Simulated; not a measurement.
# SeBi, PBE with spin-orbit coupling: a self-consistent calculation at fixed positions

Program: an electronic-structure code (development build), plane waves with its own PAW datasets. The cell is a known structure type with other elements put in, at an estimated volume. It was generated, and needn't be a real material.

## Input

Lengths are in Å, energies in eV and positions fractional. Keys for the starting density, mixing and convergence are left out.

```yaml
crystal:
  lattice:
    - [0.0, 2.959291, 2.959291]
    - [2.959291, 0.0, 2.959291]
    - [2.959291, 2.959291, 0.0]
  atoms:
    - { symbol: Se, position: [0.5, 0.5, 0.5] }
    - { symbol: Bi, position: [0.0, 0.0, 0.0] }
kpoints:
  mp_grid: { grid: [5, 5, 5], shift: [0.0, 0.0, 0.0] }
magnetization:
  noncollinear: true
  spin_orbit: true
scf:
  occupations: { method: fermi_dirac }
hamiltonian:
  pseudopotentials: { kind: paw_fr }
  xc: pbe
basis:
  ecutwfc: 420
```

## Result

- Free energy: -17907.7845 eV per cell, -8953.8922 eV per atom (its zero depends on the PAW datasets)
- Energy extrapolated to zero smearing: -17907.7514 eV per cell
- Valence electrons: 31
- k-points at the start of the run: 10
- Spin: spinor wavefunctions, with every site's spin moment under 0.01 μB

Electrons near each atom are the smooth valence density's integral over a sphere (radii in Å: Se 1.40, Bi 1.40). The spheres may overlap, only waves up to 11 Å⁻¹ are summed, and the values aren't ionic charges.

| Atom | Electrons |
|---|---|
| Se 1 | 15.04 |
| Bi 2 | 12.78 |

Long-wave Fourier components of the smooth valence density, as its integral over the cell times exp(-iG·r), in electrons:

| h k l | d, Å | Re | Im |
|---|---|---|---|
| 0 0 1 | 3.417 | -2.80 | 0.00 |
| 0 1 0 | 3.417 | -2.80 | 0.00 |
| 1 0 0 | 3.417 | -2.80 | 0.00 |
| 1 1 1 | 3.417 | -2.80 | 0.00 |
| 0 1 1 | 2.959 | 18.6 | 0.00 |
| 1 0 1 | 2.959 | 18.6 | 0.00 |
| 1 1 0 | 2.959 | 18.6 | 0.00 |
| 0 1 -1 | 2.092 | 12.9 | 0.00 |
| 1 0 -1 | 2.092 | 12.9 | 0.00 |
| 1 1 2 | 2.092 | 12.9 | 0.00 |
| 1 2 1 | 2.092 | 12.9 | 0.00 |
| 1 -1 0 | 2.092 | 12.9 | 0.00 |
| 2 1 1 | 2.092 | 12.9 | 0.00 |
| 0 1 2 | 1.784 | -3.40 | 0.00 |

This state isn't known to be the ground state.
